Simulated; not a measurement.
# TeRb2Br6, PBE: a self-consistent calculation at fixed positions

Program: an electronic-structure code (development build), plane waves with its own PAW datasets. The cell is a known structure type with other elements put in, then strained and with its atoms displaced. It was generated, and needn't be a real material.

## Input

Lengths are in Å, energies in eV and positions fractional. Keys for the starting density, mixing and convergence are left out.

```yaml
crystal:
  lattice:
    - [0.107581, 5.222387, 5.076297]
    - [5.295878, -0.005694, 5.189572]
    - [5.236489, 5.276273, 0.053695]
  atoms:
    - { symbol: Te, position: [0.995157, 0.005307, 0.037869] }
    - { symbol: Rb, position: [0.227393, 0.310293, 0.246151] }
    - { symbol: Rb, position: [0.754663, 0.739251, 0.768687] }
    - { symbol: Br, position: [0.741162, 0.244312, 0.233255] }
    - { symbol: Br, position: [0.203772, 0.75122, 0.26994] }
    - { symbol: Br, position: [0.22292, 0.761369, 0.791341] }
    - { symbol: Br, position: [0.760389, 0.20706, 0.815817] }
    - { symbol: Br, position: [0.225843, 0.22365, 0.773945] }
    - { symbol: Br, position: [0.799098, 0.759796, 0.20226] }
kpoints:
  mp_grid: { grid: [3, 3, 3], shift: [0.5, 0.5, 0.5] }
magnetization:
  spin_polarized: false
scf:
  occupations: { method: fermi_dirac }
  lower_state_search: "off"
hamiltonian:
  pseudopotentials: { kind: paw }
  xc: pbe
basis:
  ecutwfc: 420
```

## Result

- Free energy: -30216.7255 eV per cell, -3357.4139 eV per atom (its zero depends on the PAW datasets)
- Energy extrapolated to zero smearing: -30216.7255 eV per cell
- Valence electrons: 76
- k-points at the start of the run: 14
- Spin: not polarised

Electrons near each atom are the smooth valence density's integral over a sphere (radii in Å: Te 1.40, Rb 1.40, Br 1.40). The spheres may overlap, only waves up to 11 Å⁻¹ are summed, and the values aren't ionic charges.

| Atom | Electrons |
|---|---|
| Te 1 | 14.87 |
| Rb 2 | 7.46 |
| Rb 3 | 7.45 |
| Br 4 | 6.34 |
| Br 5 | 6.32 |
| Br 6 | 6.21 |
| Br 7 | 6.28 |
| Br 8 | 6.33 |
| Br 9 | 6.38 |

Long-wave Fourier components of the smooth valence density, as its integral over the cell times exp(-iG·r), in electrons:

| h k l | d, Å | Re | Im |
|---|---|---|---|
| 0 1 0 | 6.062 | 13.8 | 0.40 |
| 1 1 1 | 6.052 | 19.5 | -3.08 |
| 0 0 1 | 5.967 | 20.2 | -3.47 |
| 1 0 0 | 5.885 | 19.7 | 0.51 |
| 1 0 1 | 5.252 | 10.7 | -0.89 |
| 0 1 1 | 5.210 | 10.2 | 0.02 |
| 1 1 0 | 5.104 | 10.5 | 5.00 |
| 1 1 2 | 3.716 | 13.1 | -3.41 |
| 1 2 1 | 3.707 | 12.4 | -5.86 |
| 0 1 -1 | 3.682 | 13.8 | -1.23 |
| 1 -1 0 | 3.681 | 12.9 | 0.89 |
| 2 1 1 | 3.639 | 13.8 | -2.60 |
| 1 0 -1 | 3.588 | 13.3 | 6.30 |
| 1 2 2 | 3.172 | 5.26 | -4.08 |

This state isn't known to be the ground state.
